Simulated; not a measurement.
# Ga4Ca4N4, revPBE: a self-consistent calculation at fixed positions

Program: an electronic-structure code (development build), plane waves with its own PAW datasets. The cell is a slab in vacuum. It was generated, and needn't be a real material.

## Input

Lengths are in Å, energies in eV and positions fractional. Keys for the starting density, mixing and convergence are left out.

```yaml
crystal:
  lattice:
    - [7.455488, 0.0, 0.0]
    - [-0.024129, 4.993058, 0.0]
    - [0.0, 0.0, 12.212714]
  atoms:
    - { symbol: Ga, position: [0.084176, 0.247346, 0.100028] }
    - { symbol: Ga, position: [0.082824, 0.732906, 0.310155] }
    - { symbol: Ga, position: [0.922507, 0.758959, 0.102423] }
    - { symbol: Ga, position: [0.925771, 0.237894, 0.310327] }
    - { symbol: Ca, position: [0.647059, 0.246606, 0.098655] }
    - { symbol: Ca, position: [0.658486, 0.743712, 0.306015] }
    - { symbol: Ca, position: [0.356376, 0.742804, 0.101338] }
    - { symbol: Ca, position: [0.348723, 0.249516, 0.30848] }
    - { symbol: "N", position: [0.33371, 0.260903, 0.094674] }
    - { symbol: "N", position: [0.338532, 0.740317, 0.30513] }
    - { symbol: "N", position: [0.668606, 0.739429, 0.104869] }
    - { symbol: "N", position: [0.675291, 0.22529, 0.30341] }
kpoints:
  mp_grid: { grid: [3, 4, 1], shift: [0.5, 0.0, 0.0] }
magnetization:
  spin_polarized: false
scf:
  occupations: { method: fermi_dirac, width: 0.0671 }
  lower_state_search: "off"
hamiltonian:
  pseudopotentials: { kind: paw }
  xc: revpbe
basis:
  ecutwfc: 420
```

## Result

- Free energy: -23974.2278 eV per cell, -1997.8523 eV per atom (its zero depends on the PAW datasets)
- Energy extrapolated to zero smearing: -23974.2131 eV per cell
- Valence electrons: 112
- k-points at the start of the run: 7
- Spin: not polarised

Electrons near each atom are the smooth valence density's integral over a sphere (radii in Å: Ga 1.40, Ca 1.40, N 1.02). The spheres may overlap, only waves up to 11 Å⁻¹ are summed, and the values aren't ionic charges.

| Atom | Electrons |
|---|---|
| Ga 1 | 12.26 |
| Ga 2 | 12.20 |
| Ga 3 | 12.20 |
| Ga 4 | 12.25 |
| Ca 5 | 8.60 |
| Ca 6 | 8.62 |
| Ca 7 | 8.63 |
| Ca 8 | 8.56 |
| N 9 | 4.79 |
| N 10 | 4.77 |
| N 11 | 4.79 |
| N 12 | 4.78 |

Long-wave Fourier components of the smooth valence density, as its integral over the cell times exp(-iG·r), in electrons:

| h k l | d, Å | Re | Im |
|---|---|---|---|
| 0 0 1 | 12.213 | 24.4 | -82.8 |
| 1 0 0 | 7.455 | 12.2 | -0.44 |
| 1 0 1 | 6.363 | 1.56 | -9.47 |
| 1 0 -1 | 6.363 | 1.63 | 9.10 |
| 0 0 2 | 6.106 | -22.1 | -14.3 |
| 0 1 0 | 4.993 | -0.20 | 0.02 |
| 1 0 2 | 4.724 | -2.56 | -0.98 |
| 1 0 -2 | 4.724 | -2.97 | -0.24 |
| 0 1 1 | 4.622 | 0.58 | -0.13 |
| 0 1 -1 | 4.622 | -0.45 | -0.45 |
| 1 -1 0 | 4.158 | 1.59 | 2.31 |
| 1 1 0 | 4.139 | -0.04 | 1.79 |
| 0 0 3 | 4.071 | 24.7 | -21.2 |
| 1 -1 1 | 3.936 | 10.4 | 0.82 |

This state isn't known to be the ground state.
